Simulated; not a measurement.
# Cl4PdBe2, r2SCAN with spin-orbit coupling: a self-consistent calculation at fixed positions

Program: an electronic-structure code (development build), plane waves with its own PAW datasets. The cell is a known structure type with other elements put in, then strained and with its atoms displaced. It was generated, and needn't be a real material.

## Input

Lengths are in Å, energies in eV and positions fractional. Keys for the starting density, mixing and convergence are left out.

```yaml
crystal:
  lattice:
    - [6.5039, 0.016409, -0.000751]
    - [0.016409, 6.516732, -0.007266]
    - [-0.000437, -0.004226, 3.809817]
  atoms:
    - { symbol: Cl, position: [0.270869, 0.218224, 0.955354] }
    - { symbol: Cl, position: [0.768766, 0.249037, 0.045614] }
    - { symbol: Cl, position: [0.761497, 0.795046, 0.97725] }
    - { symbol: Cl, position: [0.245251, 0.798669, 0.014805] }
    - { symbol: Pd, position: [0.997487, 0.015981, 0.877701], spin: 1, spin_axis: [-0.00011, -0.00111, 1.0] }
    - { symbol: Be, position: [0.492439, 0.99631, 0.509351] }
    - { symbol: Be, position: [0.043059, 0.493656, 0.479585] }
kpoints:
  mp_grid: { grid: [3, 3, 5], shift: [0.0, 0.5, 0.0] }
magnetization:
  noncollinear: true
  spin_orbit: true
scf:
  occupations: { method: fermi_dirac, width: 0.0104 }
hamiltonian:
  pseudopotentials: { kind: paw_fr }
  xc: r2scan
basis:
  ecutwfc: 500
```

## Result

- Free energy: -11496.0023 eV per cell, -1642.2860 eV per atom (its zero depends on the PAW datasets)
- Energy extrapolated to zero smearing: -11496.0020 eV per cell
- Valence electrons: 50
- k-points at the start of the run: 45
- Spin: spinor wavefunctions
- Total spin moment of the cell: about (0.0, 0.0, 0.0) μB

Electrons near each atom are the smooth valence density's integral over a sphere (radii in Å: Cl 1.28, Pd 1.40, Be 1.31). The spheres may overlap, only waves up to 11 Å⁻¹ are summed, and the values aren't ionic charges. The spin moments are the program's own, under a smooth weight round each atom that overlaps its neighbours', so an atom can show some of a neighbour's spin and they needn't add up to the total.

| Atom | Electrons | Spin moment (x, y, z), μB |
|---|---|---|
| Cl 1 | 6.29 | 0.00, 0.00, 0.00 |
| Cl 2 | 6.28 | 0.00, 0.00, -0.01 |
| Cl 3 | 6.33 | 0.00, 0.00, 0.02 |
| Cl 4 | 6.31 | 0.00, 0.00, -0.01 |
| Pd 5 | 17.80 | 0.00, 0.00, 0.05 |
| Be 6 | 0.97 | 0.00, 0.00, 0.37 |
| Be 7 | 0.90 | 0.00, 0.00, -0.40 |

Long-wave Fourier components of the smooth valence density, as its integral over the cell times exp(-iG·r), in electrons:

| h k l | d, Å | Re | Im |
|---|---|---|---|
| 0 1 0 | 6.517 | 20.8 | -2.04 |
| 1 0 0 | 6.504 | 16.7 | -0.10 |
| 1 1 0 | 4.615 | 13.0 | -1.63 |
| 1 -1 0 | 4.592 | 12.7 | 0.28 |
| 0 0 1 | 3.810 | 26.2 | 9.55 |
| 0 1 -1 | 3.292 | 11.2 | -9.66 |
| 1 0 -1 | 3.288 | 8.14 | -7.96 |
| 1 0 1 | 3.287 | 10.4 | 8.44 |
| 0 1 1 | 3.286 | 12.4 | 7.86 |
| 0 2 0 | 3.258 | -0.99 | 0.37 |
| 2 0 0 | 3.252 | -2.17 | 2.46 |
| 1 1 -1 | 2.941 | 8.40 | -6.33 |
| 1 1 1 | 2.936 | 9.16 | 4.17 |
| 1 -1 1 | 2.934 | 7.89 | 10.3 |

This state isn't known to be the ground state.
